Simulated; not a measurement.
# In5IrYb, a composed functional: a self-consistent calculation at fixed positions

Program: an electronic-structure code (development build), plane waves with its own PAW datasets. The cell matches entry 7222791 of the Crystallography Open Database, at 1.015 times its volume per atom.

## Input

Lengths are in Å, energies in eV and positions fractional. Keys for the starting density, mixing and convergence are left out.

```yaml
crystal:
  lattice:
    - [4.643056, 0.0, 0.0]
    - [0.0, 4.643056, 0.0]
    - [0.0, 0.0, 7.439683]
  atoms:
    - { symbol: In, position: [0.5, 0.5, 0.0] }
    - { symbol: Ir, position: [0.0, 0.0, 0.5] }
    - { symbol: In, position: [0.5, 0.0, 0.29974] }
    - { symbol: In, position: [0.0, 0.5, 0.29974] }
    - { symbol: In, position: [0.5, 0.0, 0.70026] }
    - { symbol: In, position: [0.0, 0.5, 0.70026] }
    - { symbol: Yb, position: [0.0, 0.0, 0.0] }
kpoints:
  mp_grid: { grid: [4, 4, 3], shift: [0.5, 0.5, 0.0] }
magnetization:
  spin_polarized: false
scf:
  occupations: { method: methfessel_paxton, width: 0.0735 }
  lower_state_search: "off"
hamiltonian:
  pseudopotentials: { kind: paw }
  xc: { exchange: slater, correlation: lyp }
basis:
  ecutwfc: 420
```

## Result

- Free energy: -52020.5753 eV per cell, -7431.5108 eV per atom (its zero depends on the PAW datasets)
- Energy extrapolated to zero smearing: -52020.5759 eV per cell
- Valence electrons: 106
- k-points at the start of the run: 6
- Spin: not polarised

Electrons near each atom are the smooth valence density's integral over a sphere (radii in Å: In 1.40, Ir 1.40, Yb 1.40). The spheres may overlap, only waves up to 11 Å⁻¹ are summed, and the values aren't ionic charges.

| Atom | Electrons |
|---|---|
| In 1 | 11.49 |
| Ir 2 | 15.99 |
| In 3 | 11.56 |
| In 4 | 11.56 |
| In 5 | 11.56 |
| In 6 | 11.56 |
| Yb 7 | 22.09 |

Long-wave Fourier components of the smooth valence density, as the integral over the cell of the density times exp(-iG·r), in electrons:

| h k l | d, Å | Re | Im |
|---|---|---|---|
| 0 0 1 | 7.440 | 4.02 | 0.00 |
| 0 1 0 | 4.643 | 23.5 | 0.00 |
| 1 0 0 | 4.643 | 23.5 | 0.00 |
| 0 1 1 | 3.939 | -2.85 | 0.00 |
| 0 1 -1 | 3.939 | -2.85 | 0.00 |
| 1 0 1 | 3.939 | -2.85 | 0.00 |
| 1 0 -1 | 3.939 | -2.85 | 0.00 |
| 0 0 2 | 3.720 | 10.4 | 0.00 |
| 1 1 0 | 3.283 | 3.60 | 0.00 |
| 1 -1 0 | 3.283 | 3.60 | 0.00 |
| 1 1 1 | 3.004 | 23.2 | 0.00 |
| 1 1 -1 | 3.004 | 23.2 | 0.00 |
| 1 -1 1 | 3.004 | 23.2 | 0.00 |
| 1 -1 -1 | 3.004 | 23.2 | 0.00 |

This state isn't known to be the ground state.
